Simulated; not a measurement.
# Rh4Lu2, PBE: a self-consistent calculation at fixed positions

Program: an electronic-structure code (development build), plane waves with its own PAW datasets. The cell is strained, with displaced atoms. It was generated, and needn't be a real material.

## Input

Lengths are in Å, energies in eV and positions fractional. Keys for the starting density, mixing and convergence are left out.

```yaml
crystal:
  lattice:
    - [0.104852, 3.67, 3.82453]
    - [3.768044, 0.068802, 3.86058]
    - [3.83395, 3.771955, 0.002896]
  atoms:
    - { symbol: Rh, position: [0.623155, 0.634793, 0.626076] }
    - { symbol: Rh, position: [0.15035, 0.620839, 0.61499] }
    - { symbol: Rh, position: [0.636048, 0.617074, 0.113609] }
    - { symbol: Rh, position: [0.62504, 0.143091, 0.609572] }
    - { symbol: Lu, position: [0.01241, 0.012582, 0.003178] }
    - { symbol: Lu, position: [0.248683, 0.25083, 0.259521] }
kpoints:
  mp_grid: { grid: [4, 4, 4], shift: [0.0, 0.0, 0.5] }
magnetization:
  spin_polarized: false
scf:
  occupations: { method: fermi_dirac }
  lower_state_search: "off"
hamiltonian:
  pseudopotentials: { kind: paw }
  xc: pbe
basis:
  ecutwfc: 420
```

## Result

- Free energy: -55080.5546 eV per cell, -9180.0924 eV per atom (its zero depends on the PAW datasets)
- Energy extrapolated to zero smearing: -55080.4818 eV per cell
- Valence electrons: 118
- k-points at the start of the run: 32
- Spin: not polarised

Electrons near each atom are the smooth valence density's integral over a sphere (radii in Å: Rh 1.40, Lu 1.40). The spheres may overlap, only waves up to 11 Å⁻¹ are summed, and the values aren't ionic charges.

| Atom | Electrons |
|---|---|
| Rh 1 | 16.37 |
| Rh 2 | 16.43 |
| Rh 3 | 16.37 |
| Rh 4 | 16.42 |
| Lu 5 | 22.91 |
| Lu 6 | 22.91 |

Long-wave Fourier components of the smooth valence density, as the integral over the cell of the density times exp(-iG·r), in electrons:

| h k l | d, Å | Re | Im |
|---|---|---|---|
| 1 1 1 | 4.407 | 2.35 | -2.57 |
| 0 0 1 | 4.404 | -0.73 | -2.47 |
| 0 1 0 | 4.297 | -0.12 | -4.08 |
| 1 0 0 | 4.243 | 0.38 | -3.73 |
| 1 1 0 | 3.841 | 2.01 | -3.30 |
| 0 1 1 | 3.745 | -1.12 | -0.67 |
| 1 0 1 | 3.684 | 2.36 | -0.89 |
| 1 2 1 | 2.696 | 31.5 | -2.08 |
| 1 1 2 | 2.689 | 31.6 | -4.89 |
| 0 1 -1 | 2.671 | 31.9 | 1.28 |
| 1 0 -1 | 2.667 | 32.0 | 2.90 |
| 2 1 1 | 2.646 | 31.3 | -2.49 |
| 1 -1 0 | 2.568 | 31.0 | 0.47 |
| 2 2 1 | 2.313 | 21.4 | -33.1 |

This state isn't known to be the ground state.
